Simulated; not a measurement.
# Sn2Ca6H4, a composed functional: a self-consistent calculation at fixed positions

Program: an electronic-structure code (development build), plane waves with its own PAW datasets. The cell matches entry 4323536 of the Crystallography Open Database, at 1.038 times its volume per atom.

## Input

Lengths are in Å, energies in eV and positions fractional. Keys for the starting density, mixing and convergence are left out.

```yaml
crystal:
  lattice:
    - [4.488036, 5.756086, 0.0]
    - [4.488036, -5.756086, 0.0]
    - [0.0, 0.0, -5.284807]
  atoms:
    - { symbol: Sn, position: [0.69299, 0.30701, 0.75] }
    - { symbol: Sn, position: [0.30701, 0.69299, 0.25] }
    - { symbol: Ca, position: [0.1105, 0.8895, 0.75] }
    - { symbol: Ca, position: [0.8895, 0.1105, 0.25] }
    - { symbol: Ca, position: [0.59063, 0.81357, 0.75] }
    - { symbol: Ca, position: [0.40937, 0.18643, 0.25] }
    - { symbol: Ca, position: [0.81357, 0.59063, 0.25] }
    - { symbol: Ca, position: [0.18643, 0.40937, 0.75] }
    - { symbol: H, position: [0.149, 0.149, 0.0] }
    - { symbol: H, position: [0.851, 0.851, 0.5] }
    - { symbol: H, position: [0.851, 0.851, 0.0] }
    - { symbol: H, position: [0.149, 0.149, 0.5] }
kpoints:
  mp_grid: { grid: [3, 3, 4], shift: [0.5, 0.5, 0.0] }
magnetization:
  spin_polarized: false
scf:
  occupations: { method: fermi_dirac }
  lower_state_search: "off"
hamiltonian:
  pseudopotentials: { kind: paw }
  xc: { exchange: r2scan, correlation: pbe }
basis:
  ecutwfc: 500
```

## Result

- Free energy: -23080.2734 eV per cell, -1923.3561 eV per atom (its zero depends on the PAW datasets)
- Energy extrapolated to zero smearing: -23080.2718 eV per cell
- Valence electrons: 92
- k-points at the start of the run: 12
- Spin: not polarised

Electrons near each atom are the smooth valence density's integral over a sphere (radii in Å: Sn 1.40, Ca 1.40, H 0.66). The spheres may overlap, only waves up to 11 Å⁻¹ are summed, and the values aren't ionic charges.

| Atom | Electrons |
|---|---|
| Sn 1 | 12.26 |
| Sn 2 | 12.26 |
| Ca 3 | 8.39 |
| Ca 4 | 8.39 |
| Ca 5 | 8.36 |
| Ca 6 | 8.36 |
| Ca 7 | 8.36 |
| Ca 8 | 8.36 |
| H 9 | 0.69 |
| H 10 | 0.69 |
| H 11 | 0.69 |
| H 12 | 0.69 |

Long-wave Fourier components of the smooth valence density, as its integral over the cell times exp(-iG·r), in electrons:

| h k l | d, Å | Re | Im |
|---|---|---|---|
| 0 1 0 | 7.079 | -1.07 | 0.00 |
| 1 0 0 | 7.079 | -1.07 | 0.00 |
| 1 -1 0 | 5.756 | -5.77 | 0.00 |
| 1 1 0 | 4.488 | 11.3 | 0.00 |
| 0 1 1 | 4.235 | 5.42 | 0.00 |
| 0 1 -1 | 4.235 | -5.42 | 0.00 |
| 1 0 1 | 4.235 | -5.42 | 0.00 |
| 1 0 -1 | 4.235 | 5.42 | 0.00 |
| 1 -1 1 | 3.893 | -0.10 | 0.00 |
| 1 -1 -1 | 3.893 | 0.10 | 0.00 |
| 0 2 0 | 3.539 | -16.4 | 0.00 |
| 2 0 0 | 3.539 | -16.4 | 0.00 |
| 1 -2 0 | 3.529 | 16.2 | 0.00 |
| 2 -1 0 | 3.529 | 16.2 | 0.00 |

This state isn't known to be the ground state.
